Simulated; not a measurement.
# Cl4Mo8, PBE: a self-consistent calculation at fixed positions

Program: an electronic-structure code (development build), plane waves with its own PAW datasets. The cell is a known structure type with other elements put in, at an estimated volume. It was generated, and needn't be a real material.

## Input

Lengths are in Å, energies in eV and positions fractional. Keys for the starting density, mixing and convergence are left out.

```yaml
crystal:
  lattice:
    - [5.458775, 0.0, 0.0]
    - [0.0, 6.94596, 0.0]
    - [0.0, 0.0, 6.006382]
  atoms:
    - { symbol: Cl, position: [0.0, 0.375, 0.25] }
    - { symbol: Cl, position: [0.5, 0.125, 0.75] }
    - { symbol: Cl, position: [0.0, 0.625, 0.75] }
    - { symbol: Cl, position: [0.5, 0.875, 0.25] }
    - { symbol: Mo, position: [0.245, 0.125, 0.083] }
    - { symbol: Mo, position: [0.255, 0.375, 0.583] }
    - { symbol: Mo, position: [0.745, 0.375, 0.917] }
    - { symbol: Mo, position: [0.755, 0.125, 0.417] }
    - { symbol: Mo, position: [0.755, 0.875, 0.917] }
    - { symbol: Mo, position: [0.745, 0.625, 0.417] }
    - { symbol: Mo, position: [0.255, 0.625, 0.083] }
    - { symbol: Mo, position: [0.245, 0.875, 0.583] }
kpoints:
  mp_grid: { grid: [4, 3, 3], shift: [0.5, 0.0, 0.5] }
magnetization:
  spin_polarized: false
scf:
  occupations: { method: gaussian, width: 0.0101 }
  lower_state_search: "off"
hamiltonian:
  pseudopotentials: { kind: paw }
  xc: pbe
basis:
  ecutwfc: 420
```

## Result

- Free energy: -43949.7753 eV per cell, -3662.4813 eV per atom (its zero depends on the PAW datasets)
- Energy extrapolated to zero smearing: -43949.7741 eV per cell
- Valence electrons: 140
- k-points at the start of the run: 8
- Spin: not polarised

Electrons near each atom are the smooth valence density's integral over a sphere (radii in Å: Cl 1.28, Mo 1.40). The spheres may overlap, only waves up to 11 Å⁻¹ are summed, and the values aren't ionic charges.

| Atom | Electrons |
|---|---|
| Cl 1 | 6.71 |
| Cl 2 | 6.71 |
| Cl 3 | 6.71 |
| Cl 4 | 6.71 |
| Mo 5 | 12.46 |
| Mo 6 | 12.46 |
| Mo 7 | 12.46 |
| Mo 8 | 12.46 |
| Mo 9 | 12.46 |
| Mo 10 | 12.46 |
| Mo 11 | 12.46 |
| Mo 12 | 12.46 |

Long-wave Fourier components of the smooth valence density, as its integral over the cell times exp(-iG·r), in electrons:

| h k l | d, Å | Re | Im |
|---|---|---|---|
| 1 1 0 | 4.292 | -11.5 | 0.00 |
| 1 -1 0 | 4.292 | -11.5 | 0.00 |
| 1 1 1 | 3.492 | -12.0 | 0.00 |
| 1 1 -1 | 3.492 | 12.0 | 0.00 |
| 1 -1 1 | 3.492 | 12.0 | 0.00 |
| 1 -1 -1 | 3.492 | -12.0 | 0.00 |
| 0 2 0 | 3.473 | -0.09 | 0.00 |
| 0 2 1 | 3.007 | -17.1 | 0.00 |
| 0 2 -1 | 3.007 | 17.1 | 0.00 |
| 0 0 2 | 3.003 | 17.4 | 0.00 |
| 2 0 0 | 2.729 | -43.2 | 0.00 |
| 1 2 1 | 2.634 | -45.8 | 0.00 |
| 1 2 -1 | 2.634 | -45.8 | 0.00 |
| 1 -2 1 | 2.634 | 45.8 | 0.00 |

This state isn't known to be the ground state.
